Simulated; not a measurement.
# Ag2Ga2Se4, PBE: a self-consistent calculation at fixed positions

Program: an electronic-structure code (development build), plane waves with its own PAW datasets. The cell is strained, with displaced atoms. It was generated, and needn't be a real material.

## Input

Lengths are in Å, energies in eV and positions fractional. Keys for the starting density, mixing and convergence are left out.

```yaml
crystal:
  lattice:
    - [-0.078817, 5.990782, -0.116288]
    - [6.077964, -0.078817, -0.151729]
    - [3.137361, 3.061585, -5.672946]
  atoms:
    - { symbol: Ag, position: [0.026631, 0.012302, 0.994314] }
    - { symbol: Ag, position: [0.774757, 0.258541, 0.479796] }
    - { symbol: Ga, position: [0.473449, 0.439056, 0.026455] }
    - { symbol: Ga, position: [0.226741, 0.704661, 0.543847] }
    - { symbol: Se, position: [0.343911, 0.421566, 0.717057] }
    - { symbol: Se, position: [0.59655, 0.131342, 0.222465] }
    - { symbol: Se, position: [0.88948, 0.926675, 0.682847] }
    - { symbol: Se, position: [0.119804, 0.617309, 0.266698] }
kpoints:
  mp_grid: { grid: [4, 4, 3], shift: [0.0, 0.5, 0.5] }
magnetization:
  spin_polarized: false
scf:
  occupations: { method: fermi_dirac }
  lower_state_search: "off"
hamiltonian:
  pseudopotentials: { kind: paw }
  xc: pbe
basis:
  ecutwfc: 420
```

## Result

- Free energy: -44623.1717 eV per cell, -5577.8965 eV per atom (its zero depends on the PAW datasets)
- Energy extrapolated to zero smearing: -44623.1692 eV per cell
- Valence electrons: 128
- k-points at the start of the run: 24
- Spin: not polarised

Electrons near each atom are the smooth valence density's integral over a sphere (radii in Å: Ag 1.40, Ga 1.40, Se 1.40). The spheres may overlap, only waves up to 11 Å⁻¹ are summed, and the values aren't ionic charges.

| Atom | Electrons |
|---|---|
| Ag 1 | 18.11 |
| Ag 2 | 18.35 |
| Ga 3 | 12.00 |
| Ga 4 | 12.51 |
| Se 5 | 15.52 |
| Se 6 | 15.21 |
| Se 7 | 15.17 |
| Se 8 | 15.17 |

Long-wave Fourier components of the smooth valence density, as the integral over the cell of the density times exp(-iG·r), in electrons:

| h k l | d, Å | Re | Im |
|---|---|---|---|
| 0 0 1 | 5.530 | -7.30 | -1.54 |
| 0 1 1 | 5.439 | 4.56 | -1.48 |
| 1 0 1 | 5.354 | 1.76 | -3.00 |
| 0 1 0 | 5.212 | 1.35 | -12.2 |
| 1 0 0 | 5.179 | 11.0 | -3.66 |
| 1 -1 0 | 4.322 | -1.65 | 5.92 |
| 1 1 1 | 4.205 | -1.44 | 2.49 |
| 1 1 2 | 3.453 | 59.0 | -45.0 |
| 1 -1 -1 | 3.418 | 48.8 | -50.4 |
| 1 -1 1 | 3.393 | 27.1 | 33.0 |
| 1 1 0 | 3.250 | 45.7 | 47.3 |
| 0 1 2 | 3.224 | 9.66 | -10.5 |
| 1 0 2 | 3.196 | 5.12 | 11.2 |
| 1 0 -1 | 3.085 | -9.23 | -11.4 |

This state isn't known to be the ground state.
